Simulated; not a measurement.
# Pb2Ti2O6, r2SCAN: a self-consistent calculation at fixed positions

Program: an electronic-structure code (development build), plane waves with its own PAW datasets. The cell matches entry 2107529 of the Crystallography Open Database, at 0.981 times its volume per atom.

## Input

Lengths are in Å, energies in eV and positions fractional. Keys for the starting density, mixing and convergence are left out.

```yaml
crystal:
  lattice:
    - [3.93816589, 0.0, 3.93816589]
    - [0.0, 3.93816589, 0.0]
    - [3.93816589, 0.0, -3.93816589]
  atoms:
    - { symbol: Pb, position: [0.0, 0.0, 0.0] }
    - { symbol: Pb, position: [0.5, 0.0, 0.5] }
    - { symbol: Ti, position: [0.0, 0.5, 0.5] }
    - { symbol: Ti, position: [0.5, 0.5, 0.0] }
    - { symbol: O, position: [0.25, 0.5, 0.75] }
    - { symbol: O, position: [0.75, 0.5, 0.25] }
    - { symbol: O, position: [0.0, 0.0, 0.5] }
    - { symbol: O, position: [0.5, 0.0, 0.0] }
    - { symbol: O, position: [0.25, 0.5, 0.25] }
    - { symbol: O, position: [0.75, 0.5, 0.75] }
kpoints:
  mp_grid: { grid: [3, 5, 3], shift: [0.0, 0.0, 0.0] }
magnetization:
  spin_polarized: true
scf:
  occupations: { method: fermi_dirac }
hamiltonian:
  pseudopotentials: { kind: paw }
  xc: r2scan
basis:
  ecutwfc: 500
```

## Result

- Free energy: -32271.5242 eV per cell, -3227.1524 eV per atom (its zero depends on the PAW datasets)
- Energy extrapolated to zero smearing: -32271.5242 eV per cell
- Valence electrons: 88
- k-points at the start of the run: 9
- Spin: collinear, with every site's spin moment under 0.01 μB

Electrons near each atom are the smooth valence density's integral over a sphere (radii in Å: Pb 1.40, Ti 1.40, O 0.95). The spheres may overlap, only waves up to 11 Å⁻¹ are summed, and the values aren't ionic charges.

| Atom | Electrons |
|---|---|
| Pb 1 | 11.78 |
| Pb 2 | 11.78 |
| Ti 3 | 11.85 |
| Ti 4 | 11.85 |
| O 5 | 5.74 |
| O 6 | 5.74 |
| O 7 | 5.74 |
| O 8 | 5.74 |
| O 9 | 5.74 |
| O 10 | 5.74 |

Long-wave Fourier components of the smooth valence density, as its integral over the cell times exp(-iG·r), in electrons:

| h k l | d, Å | Re | Im |
|---|---|---|---|
| 1 0 -1 | 3.938 | -8.69 | 0.00 |
| 0 1 0 | 3.938 | -8.70 | 0.00 |
| 1 0 1 | 3.938 | -8.69 | 0.00 |
| 0 0 2 | 2.785 | 18.6 | 0.00 |
| 1 1 -1 | 2.785 | 18.6 | 0.00 |
| 1 -1 -1 | 2.785 | 18.6 | 0.00 |
| 1 1 1 | 2.785 | 18.6 | 0.00 |
| 1 -1 1 | 2.785 | 18.6 | 0.00 |
| 2 0 0 | 2.785 | 18.6 | 0.00 |
| 0 1 2 | 2.274 | 21.1 | 0.00 |
| 0 1 -2 | 2.274 | 21.1 | 0.00 |
| 2 1 0 | 2.274 | 21.1 | 0.00 |
| 2 -1 0 | 2.274 | 21.1 | 0.00 |
| 2 0 -2 | 1.969 | 35.6 | 0.00 |

This state isn't known to be the ground state.
